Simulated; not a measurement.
# Ti6Hg2, PBE: a self-consistent calculation at fixed positions

Program: an electronic-structure code (development build), plane waves with its own PAW datasets. The cell is strained, with displaced atoms. It was generated, and needn't be a real material.

## Input

Lengths are in Å, energies in eV and positions fractional. Keys for the starting density, mixing and convergence are left out.

```yaml
crystal:
  lattice:
    - [5.265495, 0.10305, -0.00946]
    - [0.10305, 5.140948, 0.027165]
    - [-0.00946, 0.027165, 5.203031]
  atoms:
    - { symbol: Ti, position: [0.2408, 0.00326, 0.496673] }
    - { symbol: Ti, position: [0.518455, 0.742911, 0.994619] }
    - { symbol: Ti, position: [0.7471, 0.001563, 0.502233] }
    - { symbol: Ti, position: [0.499013, 0.271033, 0.015826] }
    - { symbol: Ti, position: [0.992506, 0.505974, 0.766275] }
    - { symbol: Ti, position: [0.986931, 0.496403, 0.242695] }
    - { symbol: Hg, position: [0.990044, 0.985479, 0.992761] }
    - { symbol: Hg, position: [0.499042, 0.503738, 0.480018] }
kpoints:
  mp_grid: { grid: [4, 4, 4], shift: [0.0, 0.0, 0.5] }
magnetization:
  spin_polarized: false
scf:
  occupations: { method: fermi_dirac, width: 0.0402 }
  lower_state_search: "off"
hamiltonian:
  pseudopotentials: { kind: paw }
  xc: pbe
basis:
  ecutwfc: 420
```

## Result

- Free energy: -42625.4381 eV per cell, -5328.1798 eV per atom (its zero depends on the PAW datasets)
- Energy extrapolated to zero smearing: -42625.4162 eV per cell
- Valence electrons: 112
- k-points at the start of the run: 32
- Spin: not polarised

Electrons near each atom are the smooth valence density's integral over a sphere (radii in Å: Ti 1.40, Hg 1.40). The spheres may overlap, only waves up to 11 Å⁻¹ are summed, and the values aren't ionic charges.

| Atom | Electrons |
|---|---|
| Ti 1 | 10.86 |
| Ti 2 | 10.97 |
| Ti 3 | 10.90 |
| Ti 4 | 10.96 |
| Ti 5 | 10.93 |
| Ti 6 | 10.95 |
| Hg 7 | 18.92 |
| Hg 8 | 18.92 |

Long-wave Fourier components of the smooth valence density, as its integral over the cell times exp(-iG·r), in electrons:

| h k l | d, Å | Re | Im |
|---|---|---|---|
| 1 0 0 | 5.262 | 0.39 | 3.38 |
| 0 0 1 | 5.203 | 1.55 | -2.12 |
| 0 1 0 | 5.138 | -1.82 | 1.86 |
| 1 1 0 | 3.751 | 12.7 | 0.96 |
| 1 0 -1 | 3.707 | 13.0 | -1.02 |
| 1 0 1 | 3.693 | 12.8 | 5.00 |
| 0 1 1 | 3.675 | 7.37 | 3.91 |
| 0 1 -1 | 3.636 | 10.6 | -1.17 |
| 1 -1 0 | 3.606 | 14.8 | -1.21 |
| 1 1 1 | 3.050 | -1.07 | 0.87 |
| 1 1 -1 | 3.036 | -0.88 | 3.15 |
| 1 -1 -1 | 2.978 | 1.78 | 0.18 |
| 1 -1 1 | 2.950 | -0.16 | -1.83 |
| 2 0 0 | 2.631 | 35.0 | 0.80 |

This state isn't known to be the ground state.
